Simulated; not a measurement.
# H6Sn2Cs2, r2SCAN0: a self-consistent calculation at fixed positions

Program: an electronic-structure code (development build), plane waves with its own PAW datasets. The cell is a known structure type with other elements put in, at an estimated volume. It was generated, and needn't be a real material.

## Input

Lengths are in Å, energies in eV and positions fractional. Keys for the starting density, mixing and convergence are left out.

```yaml
crystal:
  lattice:
    - [6.663177, 0.0, 0.0]
    - [0.0, 6.663177, 0.0]
    - [0.0, 0.0, 4.731527]
  atoms:
    - { symbol: H, position: [0.0, 0.0, 0.0] }
    - { symbol: H, position: [0.5, 0.5, 0.0] }
    - { symbol: H, position: [0.7763, 0.2763, 0.5] }
    - { symbol: H, position: [0.7237, 0.7763, 0.5] }
    - { symbol: H, position: [0.2237, 0.7237, 0.5] }
    - { symbol: H, position: [0.2763, 0.2237, 0.5] }
    - { symbol: Sn, position: [0.0, 0.0, 0.5] }
    - { symbol: Sn, position: [0.5, 0.5, 0.5] }
    - { symbol: Cs, position: [0.5, 0.0, 0.0] }
    - { symbol: Cs, position: [0.0, 0.5, 0.0] }
kpoints:
  mp_grid: { grid: [2, 2, 2], shift: [0, 0, 0] }
magnetization:
  spin_polarized: false
scf:
  occupations: { method: fermi_dirac }
hamiltonian:
  pseudopotentials: { kind: paw }
  xc: r2scan0
basis:
  ecutwfc: 500
```

## Result

The hybrid ran on the mesh above. Its free energy and density were then corrected to a 3×3×4 mesh, by adding the change that an r2SCAN run showed between the two meshes.

- Free energy: -23543.0817 eV per cell, -2354.3082 eV per atom (its zero depends on the PAW datasets)
- Valence electrons: 52
- k-points at the start of the run: 6
- Spin: not polarised

Electrons near each atom are the smooth valence density's integral over a sphere (radii in Å: H 0.66, Sn 1.40, Cs 1.40). The spheres may overlap, only waves up to 11 Å⁻¹ are summed, and the values aren't ionic charges.

| Atom | Electrons |
|---|---|
| H 1 | 0.59 |
| H 2 | 0.59 |
| H 3 | 0.57 |
| H 4 | 0.57 |
| H 5 | 0.57 |
| H 6 | 0.57 |
| Sn 7 | 11.97 |
| Sn 8 | 11.97 |
| Cs 9 | 6.68 |
| Cs 10 | 6.68 |

Long-wave Fourier components of the smooth valence density, as its integral over the cell times exp(-iG·r), in electrons:

| h k l | d, Å | Re | Im |
|---|---|---|---|
| 0 0 1 | 4.731 | -12.6 | 0.00 |
| 1 1 0 | 4.712 | 12.4 | 0.00 |
| 1 -1 0 | 4.712 | 12.4 | 0.00 |
| 1 1 1 | 3.339 | -23.2 | 0.00 |
| 1 1 -1 | 3.339 | -23.2 | 0.00 |
| 1 -1 1 | 3.339 | -23.2 | 0.00 |
| 1 -1 -1 | 3.339 | -23.2 | 0.00 |
| 0 2 0 | 3.332 | 23.4 | 0.00 |
| 2 0 0 | 3.332 | 23.4 | 0.00 |
| 1 2 0 | 2.980 | -0.95 | 0.00 |
| 1 -2 0 | 2.980 | 0.95 | 0.00 |
| 2 1 0 | 2.980 | 0.95 | 0.00 |
| 2 -1 0 | 2.980 | -0.95 | 0.00 |
| 0 2 1 | 2.724 | -6.14 | 0.00 |

This state isn't known to be the ground state.
